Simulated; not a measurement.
# Sr2AlO2, a composed functional: a self-consistent calculation at fixed positions

Program: an electronic-structure code (development build), plane waves with its own PAW datasets. The cell is a known structure type with other elements put in, at an estimated volume. It was generated, and needn't be a real material.

## Input

Lengths are in Å, energies in eV and positions fractional. Keys for the starting density, mixing and convergence are left out.

```yaml
crystal:
  lattice:
    - [0.0, 3.915156, 0.0]
    - [3.915156, 0.0, 0.0]
    - [1.957578, 1.957578, -6.565358]
  atoms:
    - { symbol: Sr, position: [0.3409, 0.3409, 0.3182] }
    - { symbol: Sr, position: [0.6591, 0.6591, 0.6818] }
    - { symbol: Al, position: [0.0, 0.0, 0.0] }
    - { symbol: O, position: [0.1449, 0.1449, 0.7102] }
    - { symbol: O, position: [0.8551, 0.8551, 0.2898] }
kpoints:
  mp_grid: { grid: [3, 3, 2], shift: [0, 0, 0] }
magnetization:
  spin_polarized: false
scf:
  occupations: { method: fermi_dirac }
hamiltonian:
  pseudopotentials: { kind: paw }
  xc:
    exchange: pbe
    correlation: pbe
    exx: { coeff: 0.268, omega: 0.278 }
basis:
  ecutwfc: 420
```

## Result

The hybrid ran on the mesh above. Its free energy and density were then corrected to a 5×5×3 mesh, by adding the change that a PBE run showed between the two meshes.

- Free energy: -8770.6474 eV per cell, -1754.1295 eV per atom (its zero depends on the PAW datasets)
- Valence electrons: 35
- k-points at the start of the run: 8
- Spin: not polarised

Electrons near each atom are the smooth valence density's integral over a sphere (radii in Å: Sr 1.40, Al 1.40, O 0.95). The spheres may overlap, only waves up to 11 Å⁻¹ are summed, and the values aren't ionic charges.

| Atom | Electrons |
|---|---|
| Sr 1 | 8.03 |
| Sr 2 | 8.03 |
| Al 3 | 2.41 |
| O 4 | 5.67 |
| O 5 | 5.67 |

Long-wave Fourier components of the smooth valence density, as its integral over the cell times exp(-iG·r), in electrons:

| h k l | d, Å | Re | Im |
|---|---|---|---|
| 0 0 1 | 6.565 | -7.25 | 0.00 |
| 0 1 0 | 3.752 | 0.90 | 0.00 |
| 0 1 1 | 3.752 | 0.90 | 0.00 |
| 1 0 0 | 3.752 | 0.90 | 0.00 |
| 1 0 1 | 3.752 | 0.90 | 0.00 |
| 0 0 2 | 3.283 | -14.3 | 0.00 |
| 0 1 2 | 2.918 | 0.93 | 0.00 |
| 0 1 -1 | 2.918 | 0.93 | 0.00 |
| 1 0 2 | 2.918 | 0.93 | 0.00 |
| 1 0 -1 | 2.918 | 0.93 | 0.00 |
| 1 1 1 | 2.768 | 17.3 | 0.00 |
| 1 -1 0 | 2.768 | 17.3 | 0.00 |
| 1 1 0 | 2.551 | -5.20 | 0.00 |
| 1 1 2 | 2.551 | -5.20 | 0.00 |

This state isn't known to be the ground state.
